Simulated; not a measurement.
# O6Zr2Cl2Sm2, PBE: a self-consistent calculation at fixed positions

Program: an electronic-structure code (development build), plane waves with its own PAW datasets. The cell is a known structure type with other elements put in, then strained and with its atoms displaced. It was generated, and needn't be a real material.

## Input

Lengths are in Å, energies in eV and positions fractional. Keys for the starting density, mixing and convergence are left out.

```yaml
crystal:
  lattice:
    - [0.016595, 4.04141, 0.001842]
    - [4.943825, -2.000254, -0.008325]
    - [-1.982554, 2.0079, -9.999923]
  atoms:
    - { symbol: O, position: [0.633372, 0.019694, 0.740793] }
    - { symbol: O, position: [0.375364, 0.968495, 0.254546] }
    - { symbol: Zr, position: [0.631752, 0.80851, 0.532779] }
    - { symbol: Zr, position: [0.404698, 0.217846, 0.416504] }
    - { symbol: O, position: [0.380147, 0.449095, 0.639093] }
    - { symbol: O, position: [0.578397, 0.531551, 0.340467] }
    - { symbol: Cl, position: [0.172147, 0.360123, 0.092029] }
    - { symbol: Cl, position: [0.924281, 0.627551, 0.883971] }
    - { symbol: Sm, position: [0.209694, 0.209314, 0.778552] }
    - { symbol: Sm, position: [0.813589, 0.822732, 0.199578] }
    - { symbol: O, position: [0.74743, 0.128918, 0.474328] }
    - { symbol: O, position: [0.17125, 0.908598, 0.566948] }
kpoints:
  mp_grid: { grid: [5, 4, 2], shift: [0.0, 0.0, 0.0] }
magnetization:
  spin_polarized: false
scf:
  occupations: { method: cold, width: 0.1109 }
  lower_state_search: "off"
hamiltonian:
  pseudopotentials: { kind: paw }
  xc: pbe
basis:
  ecutwfc: 420
```

## Result

- Free energy: -30428.0174 eV per cell, -2535.6681 eV per atom (its zero depends on the PAW datasets)
- Energy extrapolated to zero smearing: -30427.9903 eV per cell
- Valence electrons: 106
- k-points at the start of the run: 22
- Spin: not polarised

Electrons near each atom are the smooth valence density's integral over a sphere (radii in Å: O 0.95, Zr 1.40, Cl 1.28, Sm 1.40). The spheres may overlap, only waves up to 11 Å⁻¹ are summed, and the values aren't ionic charges.

| Atom | Electrons |
|---|---|
| O 1 | 5.66 |
| O 2 | 5.86 |
| Zr 3 | 10.76 |
| Zr 4 | 11.19 |
| O 5 | 5.70 |
| O 6 | 5.83 |
| Cl 7 | 6.22 |
| Cl 8 | 6.22 |
| Sm 9 | 13.90 |
| Sm 10 | 13.84 |
| O 11 | 5.95 |
| O 12 | 5.77 |

Long-wave Fourier components of the smooth valence density, as its integral over the cell times exp(-iG·r), in electrons:

| h k l | d, Å | Re | Im |
|---|---|---|---|
| 0 0 1 | 10.004 | -21.1 | -0.81 |
| 0 0 2 | 5.002 | -11.6 | -1.62 |
| 0 1 0 | 4.858 | 14.5 | -2.74 |
| 0 1 -1 | 4.746 | -23.1 | 2.89 |
| 0 1 1 | 4.071 | 2.80 | 0.89 |
| 0 1 -2 | 3.881 | -17.8 | 5.57 |
| 1 0 0 | 3.729 | -11.0 | -1.44 |
| 1 -1 1 | 3.708 | -6.58 | -1.51 |
| 1 0 1 | 3.629 | 31.0 | 2.02 |
| 1 -1 0 | 3.611 | 23.7 | -0.28 |
| 1 0 -1 | 3.374 | 6.61 | -6.22 |
| 1 -1 2 | 3.356 | 3.67 | -2.05 |
| 0 0 3 | 3.335 | -16.4 | -1.81 |
| 0 1 2 | 3.190 | 5.76 | -2.67 |

This state isn't known to be the ground state.
